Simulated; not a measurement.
# Se2U2, r2SCAN +U: a self-consistent calculation at fixed positions

Program: an electronic-structure code (development build), plane waves with its own PAW datasets. The cell matches entry 1538956 of the Crystallography Open Database, at 1.046 times its volume per atom.

## Input

Lengths are in Å, energies in eV and positions fractional. Keys for the starting density, mixing and convergence are left out.

```yaml
crystal:
  lattice:
    - [2.906866, 2.906866, 5.813732]
    - [5.813732, 2.906866, 2.906866]
    - [2.906866, 5.813732, 2.906866]
  atoms:
    - { symbol: Se, position: [0.0, 0.0, 0.0], spin: 0.0 }
    - { symbol: Se, position: [0.5, 0.5, 0.5], spin: 0.0 }
    - { symbol: U, position: [0.25, 0.25, 0.25], spin: 2.0 }
    - { symbol: U, position: [0.75, 0.75, 0.75], spin: -2.0 }
kpoints:
  mp_grid: { grid: [5, 5, 5], shift: [0.5, 0.5, 0.5] }
magnetization:
  spin_polarized: true
scf:
  occupations: { method: fermi_dirac }
hamiltonian:
  pseudopotentials: { kind: paw }
  xc: r2scan
  hubbard:
    projectors: atomic
    sites: [{ species: U, l: f, u: 7.92, j: 0.6 }]
    double_counting: amf
basis:
  ecutwfc: 500
```

## Result

- Free energy: -39175.2549 eV per cell, -9793.8137 eV per atom (its zero depends on the PAW datasets)
- Energy extrapolated to zero smearing: -39175.2267 eV per cell
- Valence electrons: 60
- k-points at the start of the run: 19
- Spin: collinear
- Total spin moment of the cell: about 0.0 μB

Electrons near each atom are the smooth valence density's integral over a sphere (radii in Å: Se 1.40, U 1.40). The spheres may overlap, only waves up to 11 Å⁻¹ are summed, and the values aren't ionic charges. The spin moments are the program's own, from other spheres that don't overlap.

| Atom | Electrons | Spin moment, μB |
|---|---|---|
| Se 1 | 15.36 | 0.00 |
| Se 2 | 15.36 | 0.00 |
| U 3 | 11.00 | 0.91 |
| U 4 | 11.00 | -0.91 |

Long-wave Fourier components of the smooth valence density, as the integral over the cell of the density times exp(-iG·r), in electrons:

| h k l | d, Å | Re | Im |
|---|---|---|---|
| 1 0 1 | 3.357 | 10.2 | 0.00 |
| 2 2 2 | 3.357 | 10.2 | 0.00 |
| 0 1 1 | 3.357 | 10.2 | 0.00 |
| 1 1 0 | 3.357 | 10.2 | 0.00 |
| 1 2 1 | 2.907 | 32.1 | 0.00 |
| 1 1 2 | 2.907 | 32.1 | 0.00 |
| 2 1 1 | 2.907 | 32.1 | 0.00 |
| 2 3 3 | 2.055 | 20.8 | 0.00 |
| 3 3 2 | 2.055 | 20.8 | 0.00 |
| 0 1 -1 | 2.055 | 20.8 | 0.00 |
| 1 -1 0 | 2.055 | 20.8 | 0.00 |
| 3 2 3 | 2.055 | 20.8 | 0.00 |
| 1 0 -1 | 2.055 | 20.8 | 0.00 |
| 3 4 3 | 1.753 | 10.9 | 0.00 |

This state isn't known to be the ground state. An open f shell has many self-consistent states, and a run often ends in a higher one.
